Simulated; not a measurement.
# Zn4Pd4, a composed functional: a self-consistent calculation at fixed positions

Program: an electronic-structure code (development build), plane waves with its own PAW datasets. The cell is strained, with displaced atoms. It was generated, and needn't be a real material.

## Input

Lengths are in Å, energies in eV and positions fractional. Keys for the starting density, mixing and convergence are left out.

```yaml
crystal:
  lattice:
    - [4.207303, -0.064572, -0.058]
    - [-0.064572, 4.160833, -0.055351]
    - [-0.094668, -0.090344, 6.903338]
  atoms:
    - { symbol: Zn, position: [0.082521, 0.526967, 0.246085] }
    - { symbol: Zn, position: [0.979715, 0.498766, 0.753879] }
    - { symbol: Zn, position: [0.484537, 0.979416, 0.270647] }
    - { symbol: Zn, position: [0.499472, 0.028407, 0.758321] }
    - { symbol: Pd, position: [0.012297, 0.996318, 0.95299] }
    - { symbol: Pd, position: [0.035375, 0.95863, 0.461388] }
    - { symbol: Pd, position: [0.480609, 0.520114, 0.034688] }
    - { symbol: Pd, position: [0.514235, 0.483551, 0.521465] }
kpoints:
  mp_grid: { grid: [4, 4, 3], shift: [0.5, 0.0, 0.5] }
magnetization:
  spin_polarized: false
scf:
  occupations: { method: fermi_dirac }
  lower_state_search: "off"
hamiltonian:
  pseudopotentials: { kind: paw }
  xc: { exchange: r2scan, correlation: pbe }
basis:
  ecutwfc: 500
```

## Result

- Free energy: -41244.4778 eV per cell, -5155.5597 eV per atom (its zero depends on the PAW datasets)
- Energy extrapolated to zero smearing: -41244.4353 eV per cell
- Valence electrons: 120
- k-points at the start of the run: 24
- Spin: not polarised

Electrons near each atom are the smooth valence density's integral over a sphere (radii in Å: Zn 1.40, Pd 1.40). The spheres may overlap, only waves up to 11 Å⁻¹ are summed, and the values aren't ionic charges.

| Atom | Electrons |
|---|---|
| Zn 1 | 11.68 |
| Zn 2 | 11.39 |
| Zn 3 | 11.53 |
| Zn 4 | 11.39 |
| Pd 5 | 17.39 |
| Pd 6 | 17.42 |
| Pd 7 | 17.38 |
| Pd 8 | 17.39 |

Long-wave Fourier components of the smooth valence density, as its integral over the cell times exp(-iG·r), in electrons:

| h k l | d, Å | Re | Im |
|---|---|---|---|
| 0 0 1 | 6.899 | -0.78 | -0.43 |
| 1 0 0 | 4.205 | -1.55 | -9.37 |
| 0 1 0 | 4.158 | -0.39 | 5.44 |
| 1 0 -1 | 3.636 | 9.03 | -3.74 |
| 0 1 -1 | 3.605 | -6.43 | -1.96 |
| 1 0 1 | 3.546 | -6.04 | 1.97 |
| 0 1 1 | 3.520 | 5.01 | 1.48 |
| 0 0 2 | 3.450 | 10.4 | 7.63 |
| 1 -1 0 | 3.004 | 11.7 | -5.37 |
| 1 1 0 | 2.911 | 14.7 | 3.68 |
| 1 -1 -1 | 2.755 | -4.42 | 8.89 |
| 1 -1 1 | 2.754 | 6.36 | 8.16 |
| 1 1 -1 | 2.720 | -3.28 | 1.51 |
| 1 0 -2 | 2.704 | -2.27 | -14.7 |

This state isn't known to be the ground state.
